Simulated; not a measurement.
# Cs2MoCl6Au, r2SCAN: a self-consistent calculation at fixed positions

Program: an electronic-structure code (development build), plane waves with its own PAW datasets. The cell is a known structure type with other elements put in, at an estimated volume. It was generated, and needn't be a real material.

## Input

Lengths are in Å, energies in eV and positions fractional. Keys for the starting density, mixing and convergence are left out.

```yaml
crystal:
  lattice:
    - [0.0, 5.193197, 5.193197]
    - [5.193197, 0.0, 5.193197]
    - [5.193197, 5.193197, 0.0]
  atoms:
    - { symbol: Cs, position: [0.75, 0.75, 0.75] }
    - { symbol: Cs, position: [0.25, 0.25, 0.25] }
    - { symbol: Mo, position: [0.5, 0.5, 0.5] }
    - { symbol: Cl, position: [0.26496, 0.73504, 0.73504] }
    - { symbol: Cl, position: [0.73504, 0.26496, 0.73504] }
    - { symbol: Cl, position: [0.73504, 0.26496, 0.26496] }
    - { symbol: Cl, position: [0.26496, 0.73504, 0.26496] }
    - { symbol: Cl, position: [0.73504, 0.73504, 0.26496] }
    - { symbol: Cl, position: [0.26496, 0.26496, 0.73504] }
    - { symbol: Au, position: [0.0, 0.0, 0.0] }
kpoints:
  mp_grid: { grid: [3, 3, 3], shift: [0.0, 0.0, 0.0] }
magnetization:
  spin_polarized: false
scf:
  occupations: { method: fermi_dirac, width: 0.0151 }
  lower_state_search: "off"
hamiltonian:
  pseudopotentials: { kind: paw }
  xc: r2scan
basis:
  ecutwfc: 500
```

## Result

- Free energy: -36016.5372 eV per cell, -3601.6537 eV per atom (its zero depends on the PAW datasets)
- Energy extrapolated to zero smearing: -36016.5285 eV per cell
- Valence electrons: 93
- k-points at the start of the run: 4
- Spin: not polarised

Electrons near each atom are the smooth valence density's integral over a sphere (radii in Å: Cs 1.40, Mo 1.40, Cl 1.28, Au 1.40). The spheres may overlap, only waves up to 11 Å⁻¹ are summed, and the values aren't ionic charges.

| Atom | Electrons |
|---|---|
| Cs 1 | 6.68 |
| Cs 2 | 6.68 |
| Mo 3 | 12.50 |
| Cl 4 | 6.26 |
| Cl 5 | 6.26 |
| Cl 6 | 6.26 |
| Cl 7 | 6.26 |
| Cl 8 | 6.26 |
| Cl 9 | 6.26 |
| Au 10 | 17.59 |

Long-wave Fourier components of the smooth valence density, as its integral over the cell times exp(-iG·r), in electrons:

| h k l | d, Å | Re | Im |
|---|---|---|---|
| 0 0 1 | 5.997 | 1.56 | 0.00 |
| 0 1 0 | 5.997 | 1.56 | 0.00 |
| 1 0 0 | 5.997 | 1.56 | 0.00 |
| 1 1 1 | 5.997 | 1.56 | 0.00 |
| 0 1 1 | 5.193 | 26.5 | 0.00 |
| 1 0 1 | 5.193 | 26.5 | 0.00 |
| 1 1 0 | 5.193 | 26.5 | 0.00 |
| 0 1 -1 | 3.672 | 22.4 | 0.00 |
| 1 0 -1 | 3.672 | 22.4 | 0.00 |
| 1 1 2 | 3.672 | 22.4 | 0.00 |
| 1 2 1 | 3.672 | 22.4 | 0.00 |
| 1 -1 0 | 3.672 | 22.4 | 0.00 |
| 2 1 1 | 3.672 | 22.4 | 0.00 |
| 0 1 2 | 3.132 | 4.93 | 0.00 |

This state isn't known to be the ground state.
